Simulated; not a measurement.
# Cs2Tl2Cl6, PBE: a self-consistent calculation at fixed positions

Program: an electronic-structure code (development build), plane waves with its own PAW datasets. The cell is a known structure type with other elements put in, then strained and with its atoms displaced. It was generated, and needn't be a real material.

## Input

Lengths are in Å, energies in eV and positions fractional. Keys for the starting density, mixing and convergence are left out.

```yaml
crystal:
  lattice:
    - [7.684792, 0.102643, -0.035316]
    - [-3.753504, 6.491849, -0.082493]
    - [-0.029476, -0.09652, 6.268867]
  atoms:
    - { symbol: Cs, position: [0.321055, 0.647742, 0.729795] }
    - { symbol: Cs, position: [0.668772, 0.364772, 0.237548] }
    - { symbol: Tl, position: [0.02886, 0.01961, 0.005809] }
    - { symbol: Tl, position: [0.985148, 0.000139, 0.521648] }
    - { symbol: Cl, position: [0.161735, 0.309078, 0.263036] }
    - { symbol: Cl, position: [0.862614, 0.176895, 0.764414] }
    - { symbol: Cl, position: [0.675602, 0.835551, 0.257642] }
    - { symbol: Cl, position: [0.855905, 0.713425, 0.749346] }
    - { symbol: Cl, position: [0.160201, 0.838815, 0.247538] }
    - { symbol: Cl, position: [0.31494, 0.177447, 0.763787] }
kpoints:
  mp_grid: { grid: [3, 3, 3], shift: [0.0, 0.5, 0.5] }
magnetization:
  spin_polarized: false
scf:
  occupations: { method: fermi_dirac }
  lower_state_search: "off"
hamiltonian:
  pseudopotentials: { kind: paw }
  xc: pbe
basis:
  ecutwfc: 420
```

## Result

- Free energy: -40716.0939 eV per cell, -4071.6094 eV per atom (its zero depends on the PAW datasets)
- Energy extrapolated to zero smearing: -40716.0091 eV per cell
- Valence electrons: 86
- k-points at the start of the run: 14
- Spin: not polarised

Electrons near each atom are the smooth valence density's integral over a sphere (radii in Å: Cs 1.40, Tl 1.40, Cl 1.28). The spheres may overlap, only waves up to 11 Å⁻¹ are summed, and the values aren't ionic charges.

| Atom | Electrons |
|---|---|
| Cs 1 | 6.68 |
| Cs 2 | 6.68 |
| Tl 3 | 11.49 |
| Tl 4 | 11.50 |
| Cl 5 | 6.28 |
| Cl 6 | 6.28 |
| Cl 7 | 6.21 |
| Cl 8 | 6.32 |
| Cl 9 | 6.23 |
| Cl 10 | 6.28 |

Long-wave Fourier components of the smooth valence density, as its integral over the cell times exp(-iG·r), in electrons:

| h k l | d, Å | Re | Im |
|---|---|---|---|
| 1 0 0 | 6.703 | 24.8 | -2.25 |
| 1 -1 0 | 6.548 | 26.3 | 0.78 |
| 0 1 0 | 6.539 | 21.6 | -1.26 |
| 0 0 1 | 6.266 | 0.12 | 0.93 |
| 1 0 -1 | 4.631 | -1.68 | -4.26 |
| 0 1 -1 | 4.595 | 0.40 | -3.74 |
| 1 -1 1 | 4.545 | -2.73 | -1.75 |
| 1 0 1 | 4.526 | 1.76 | 1.02 |
| 1 -1 -1 | 4.510 | 2.54 | -4.10 |
| 0 1 1 | 4.457 | 0.87 | -1.47 |
| 2 -1 0 | 3.841 | 16.6 | 0.05 |
| 1 1 0 | 3.836 | 16.4 | -1.72 |
| 1 -2 0 | 3.749 | 16.4 | 2.28 |
| 2 0 0 | 3.351 | 0.20 | -1.25 |

This state isn't known to be the ground state.
